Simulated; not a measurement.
# Ca2O6Sn2, r2SCAN: a self-consistent calculation at fixed positions

Program: an electronic-structure code (development build), plane waves with its own PAW datasets. The cell is strained, with displaced atoms. It was generated, and needn't be a real material.

## Input

Lengths are in Å, energies in eV and positions fractional. Keys for the starting density, mixing and convergence are left out.

```yaml
crystal:
  lattice:
    - [-0.059443, 3.931614, 3.81126]
    - [3.797147, -0.001298, 3.753114]
    - [3.844092, 3.920413, -0.048243]
  atoms:
    - { symbol: Ca, position: [0.061029, 0.998944, 0.942288] }
    - { symbol: O, position: [0.034073, 0.975245, 0.478791] }
    - { symbol: O, position: [0.495116, 0.485057, 0.023123] }
    - { symbol: O, position: [0.480123, 0.056286, 0.014644] }
    - { symbol: O, position: [0.005696, 0.467115, 0.513143] }
    - { symbol: O, position: [0.467776, 4.1e-05, 0.530166] }
    - { symbol: O, position: [0.045424, 0.461188, 0.010811] }
    - { symbol: Ca, position: [0.532661, 0.529311, 0.469169] }
    - { symbol: Sn, position: [0.234893, 0.262724, 0.215598] }
    - { symbol: Sn, position: [0.714741, 0.773052, 0.78886] }
kpoints:
  mp_grid: { grid: [4, 4, 4], shift: [0.0, 0.0, 0.0] }
magnetization:
  spin_polarized: false
scf:
  occupations: { method: gaussian, width: 0.0168 }
  lower_state_search: "off"
hamiltonian:
  pseudopotentials: { kind: paw }
  xc: r2scan
basis:
  ecutwfc: 500
```

## Result

- Free energy: -19129.7399 eV per cell, -1912.9740 eV per atom (its zero depends on the PAW datasets)
- Energy extrapolated to zero smearing: -19129.7399 eV per cell
- Valence electrons: 84
- k-points at the start of the run: 36
- Spin: not polarised

Electrons near each atom are the smooth valence density's integral over a sphere (radii in Å: Ca 1.40, O 0.95, Sn 1.40). The spheres may overlap, only waves up to 11 Å⁻¹ are summed, and the values aren't ionic charges.

| Atom | Electrons |
|---|---|
| Ca 1 | 8.50 |
| O 2 | 5.88 |
| O 3 | 5.93 |
| O 4 | 6.20 |
| O 5 | 5.80 |
| O 6 | 5.82 |
| O 7 | 6.21 |
| Ca 8 | 8.38 |
| Sn 9 | 16.01 |
| Sn 10 | 12.94 |

Long-wave Fourier components of the smooth valence density, as the integral over the cell of the density times exp(-iG·r), in electrons:

| h k l | d, Å | Re | Im |
|---|---|---|---|
| 1 0 0 | 4.508 | -1.77 | -6.32 |
| 0 0 1 | 4.490 | 4.32 | 0.23 |
| 0 1 0 | 4.416 | 0.66 | -2.68 |
| 1 1 1 | 4.414 | -3.47 | 3.49 |
| 1 0 1 | 3.927 | -16.1 | -3.25 |
| 0 1 1 | 3.849 | -16.0 | 2.09 |
| 1 1 0 | 3.805 | -16.8 | -6.10 |
| 1 -1 0 | 2.753 | 16.6 | 0.48 |
| 1 0 -1 | 2.744 | 14.0 | -2.79 |
| 1 1 2 | 2.744 | 15.3 | 5.43 |
| 2 1 1 | 2.736 | 15.8 | -0.50 |
| 0 1 -1 | 2.729 | 15.6 | -8.34 |
| 1 2 1 | 2.669 | 16.6 | -2.30 |
| 2 0 1 | 2.366 | -1.92 | -2.34 |

This state isn't known to be the ground state.
